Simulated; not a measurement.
# Se4Sm2Ga2, a composed functional: a self-consistent calculation at fixed positions

Program: an electronic-structure code (development build), plane waves with its own PAW datasets. The cell is disordered. It was generated, and needn't be a real material.

## Input

Lengths are in Å, energies in eV and positions fractional. Keys for the starting density, mixing and convergence are left out.

```yaml
crystal:
  lattice:
    - [5.641712, 0.163259, 1.388963]
    - [-0.847023, 5.847469, 0.465807]
    - [-0.012815, -0.51927, 6.436116]
  atoms:
    - { symbol: Se, position: [0.445123, 0.677056, 0.966532] }
    - { symbol: Se, position: [0.290635, 0.897259, 0.610603] }
    - { symbol: Se, position: [0.877142, 0.462422, 0.038054] }
    - { symbol: Se, position: [0.837536, 0.96326, 0.809928] }
    - { symbol: Sm, position: [0.982535, 0.931954, 0.257932] }
    - { symbol: Sm, position: [0.769094, 0.418559, 0.575071] }
    - { symbol: Ga, position: [0.508761, 0.165719, 0.233446] }
    - { symbol: Ga, position: [0.272919, 0.254022, 0.87846] }
kpoints:
  mp_grid: { grid: [3, 3, 3], shift: [0.5, 0.0, 0.5] }
magnetization:
  spin_polarized: false
scf:
  occupations: { method: fermi_dirac, width: 0.0251 }
  lower_state_search: standard
hamiltonian:
  pseudopotentials: { kind: paw }
  xc: { exchange: r2scan, correlation: pbe }
basis:
  ecutwfc: 500
```

## Result

- Free energy: -45997.5940 eV per cell, -5749.6992 eV per atom (its zero depends on the PAW datasets)
- Energy extrapolated to zero smearing: -45997.5862 eV per cell
- Valence electrons: 122
- k-points at the start of the run: 14
- Spin: not polarised

Electrons near each atom are the smooth valence density's integral over a sphere (radii in Å: Se 1.40, Sm 1.40, Ga 1.40). The spheres may overlap, only waves up to 11 Å⁻¹ are summed, and the values aren't ionic charges.

| Atom | Electrons |
|---|---|
| Se 1 | 14.92 |
| Se 2 | 14.90 |
| Se 3 | 14.99 |
| Se 4 | 14.96 |
| Sm 5 | 13.66 |
| Sm 6 | 13.65 |
| Ga 7 | 11.76 |
| Ga 8 | 11.82 |

Long-wave Fourier components of the smooth valence density, as its integral over the cell times exp(-iG·r), in electrons:

| h k l | d, Å | Re | Im |
|---|---|---|---|
| 0 0 1 | 6.276 | 19.7 | 11.5 |
| 0 1 0 | 5.900 | 11.2 | -1.17 |
| 1 0 0 | 5.626 | 1.79 | 6.85 |
| 1 0 1 | 4.785 | 2.92 | -1.44 |
| 0 1 1 | 4.346 | -18.4 | -0.42 |
| 1 -1 0 | 4.279 | -2.12 | -15.4 |
| 0 1 -1 | 4.253 | -7.25 | -0.38 |
| 1 1 0 | 3.892 | 9.63 | -12.6 |
| 1 -1 1 | 3.839 | -0.85 | 25.5 |
| 1 0 -1 | 3.772 | -6.15 | 2.25 |
| 1 1 1 | 3.605 | 1.38 | 5.45 |
| 1 -1 -1 | 3.294 | 25.8 | 14.6 |
| 0 0 2 | 3.138 | 1.53 | -3.18 |
| 1 1 -1 | 3.073 | -21.7 | 3.24 |

This state isn't known to be the ground state.
